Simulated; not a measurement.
# O4Pr2Na2, r2SCAN: a self-consistent calculation at fixed positions

Program: an electronic-structure code (development build), plane waves with its own PAW datasets. The cell is a known structure type with other elements put in, at an estimated volume. It was generated, and needn't be a real material.

## Input

Lengths are in Å, energies in eV and positions fractional. Keys for the starting density, mixing and convergence are left out.

```yaml
crystal:
  lattice:
    - [0.0, 4.76142672, 0.0]
    - [4.76142672, 0.0, 0.0]
    - [2.38071285, 2.38071285, -5.37321881]
  atoms:
    - { symbol: O, position: [0.219, 0.219, 0.562] }
    - { symbol: O, position: [0.969, 0.469, 0.062] }
    - { symbol: O, position: [0.531, 0.031, 0.938] }
    - { symbol: O, position: [0.781, 0.781, 0.438] }
    - { symbol: Pr, position: [0.0, 0.0, 0.0], spin: 2.0 }
    - { symbol: Pr, position: [0.75, 0.25, 0.5], spin: 2.0 }
    - { symbol: Na, position: [0.5, 0.5, 0.0] }
    - { symbol: Na, position: [0.25, 0.75, 0.5] }
kpoints:
  mp_grid: { grid: [4, 4, 4], shift: [0.0, 0.0, 0.5] }
magnetization:
  spin_polarized: true
scf:
  occupations: { method: gaussian, width: 0.1128 }
hamiltonian:
  pseudopotentials: { kind: paw }
  xc: r2scan
basis:
  ecutwfc: 500
```

## Result

- Free energy: -19161.7300 eV per cell, -2395.2163 eV per atom (its zero depends on the PAW datasets)
- Energy extrapolated to zero smearing: -19161.7300 eV per cell
- Valence electrons: 68
- k-points at the start of the run: 32 (the crystal's symmetry wasn't imposed)
- Spin: collinear
- Total spin moment of the cell: about 4.0 μB

Electrons near each atom are the smooth valence density's integral over a sphere (radii in Å: O 0.95, Pr 1.40, Na 1.40). The spheres may overlap, only waves up to 11 Å⁻¹ are summed, and the values aren't ionic charges. The spin moments are the program's own, from other spheres that don't overlap.

| Atom | Electrons | Spin moment, μB |
|---|---|---|
| O 1 | 5.70 | -0.03 |
| O 2 | 5.70 | -0.03 |
| O 3 | 5.70 | -0.03 |
| O 4 | 5.70 | -0.03 |
| Pr 5 | 10.53 | 1.91 |
| Pr 6 | 10.53 | 1.91 |
| Na 7 | 8.39 | 0.00 |
| Na 8 | 8.39 | 0.00 |

Long-wave Fourier components of the smooth valence density, as its integral over the cell times exp(-iG·r), in electrons:

| h k l | d, Å | Re | Im |
|---|---|---|---|
| 0 1 0 | 4.353 | 2.93 | -2.93 |
| 1 0 0 | 4.353 | 2.94 | 2.94 |
| 0 1 1 | 4.353 | 2.94 | 2.94 |
| 1 0 1 | 4.353 | 2.93 | -2.93 |
| 0 1 -1 | 2.862 | -6.20 | -6.20 |
| 1 0 -1 | 2.862 | -6.19 | 6.19 |
| 0 1 2 | 2.862 | -6.19 | 6.19 |
| 1 0 2 | 2.862 | -6.20 | -6.20 |
| 1 1 0 | 2.853 | 7.16 | 0.00 |
| 1 -1 1 | 2.853 | 7.17 | 0.00 |
| 1 -1 -1 | 2.853 | 7.24 | 0.00 |
| 1 1 2 | 2.853 | 7.16 | 0.00 |
| 0 0 2 | 2.687 | 34.5 | 0.00 |
| 0 2 1 | 2.381 | 34.8 | 0.00 |

This state isn't known to be the ground state. An open f shell has many self-consistent states, and a run often ends in a higher one.
